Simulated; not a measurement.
# Rh4Sr2B4, PBE: a self-consistent calculation at fixed positions

Program: an electronic-structure code (development build), plane waves with its own PAW datasets. The cell is strained, with displaced atoms. It was generated, and needn't be a real material.

## Input

Lengths are in Å, energies in eV and positions fractional. Keys for the starting density, mixing and convergence are left out.

```yaml
crystal:
  lattice:
    - [-0.084712, 4.860749, 2.972393]
    - [0.152632, -4.831033, 2.925758]
    - [5.314496, -0.149603, -2.888561]
  atoms:
    - { symbol: Rh, position: [0.36563, 0.373639, 0.738782] }
    - { symbol: Rh, position: [0.629443, 0.637963, 0.258371] }
    - { symbol: Rh, position: [0.377349, 0.870973, 0.752512] }
    - { symbol: Rh, position: [0.109986, 0.618473, 0.245135] }
    - { symbol: Sr, position: [0.014541, 0.008396, 0.997975] }
    - { symbol: Sr, position: [0.752221, 0.25089, 0.496021] }
    - { symbol: B, position: [0.335967, 0.683339, 0.994085] }
    - { symbol: B, position: [0.648705, 0.324083, 0.985334] }
    - { symbol: B, position: [0.413825, 0.564122, 0.49245] }
    - { symbol: B, position: [0.064191, 0.914533, 0.496386] }
kpoints:
  mp_grid: { grid: [4, 4, 4], shift: [0.0, 0.0, 0.0] }
magnetization:
  spin_polarized: false
scf:
  occupations: { method: fermi_dirac, width: 0.0203 }
  lower_state_search: "off"
hamiltonian:
  pseudopotentials: { kind: paw }
  xc: pbe
basis:
  ecutwfc: 420
```

## Result

- Free energy: -33328.8039 eV per cell, -3332.8804 eV per atom (its zero depends on the PAW datasets)
- Energy extrapolated to zero smearing: -33328.8030 eV per cell
- Valence electrons: 100
- k-points at the start of the run: 36
- Spin: not polarised

Electrons near each atom are the smooth valence density's integral over a sphere (radii in Å: Rh 1.40, Sr 1.40, B 1.15). The spheres may overlap, only waves up to 11 Å⁻¹ are summed, and the values aren't ionic charges.

| Atom | Electrons |
|---|---|
| Rh 1 | 16.73 |
| Rh 2 | 16.68 |
| Rh 3 | 16.70 |
| Rh 4 | 16.56 |
| Sr 5 | 8.10 |
| Sr 6 | 8.11 |
| B 7 | 3.00 |
| B 8 | 2.93 |
| B 9 | 3.01 |
| B 10 | 2.94 |

Long-wave Fourier components of the smooth valence density, as its integral over the cell times exp(-iG·r), in electrons:

| h k l | d, Å | Re | Im |
|---|---|---|---|
| 0 0 1 | 5.343 | -1.13 | 0.02 |
| 1 -1 0 | 4.841 | 0.31 | 0.90 |
| 0 1 0 | 4.620 | -14.5 | 14.9 |
| 1 0 -1 | 4.584 | -15.6 | 14.4 |
| 1 0 0 | 4.563 | -13.2 | -14.5 |
| 0 1 -1 | 4.461 | -13.4 | -13.6 |
| 1 -1 -1 | 3.680 | 6.29 | -0.51 |
| 1 -1 1 | 3.502 | 4.13 | -0.46 |
| 0 1 1 | 2.968 | 19.4 | 18.1 |
| 1 1 -1 | 2.948 | -0.03 | -2.91 |
| 1 0 -2 | 2.921 | 18.9 | 17.6 |
| 1 0 1 | 2.904 | 19.8 | -19.2 |
| 0 1 -2 | 2.843 | 18.7 | -19.1 |
| 2 -1 -1 | 2.771 | -6.57 | -9.93 |

This state isn't known to be the ground state.
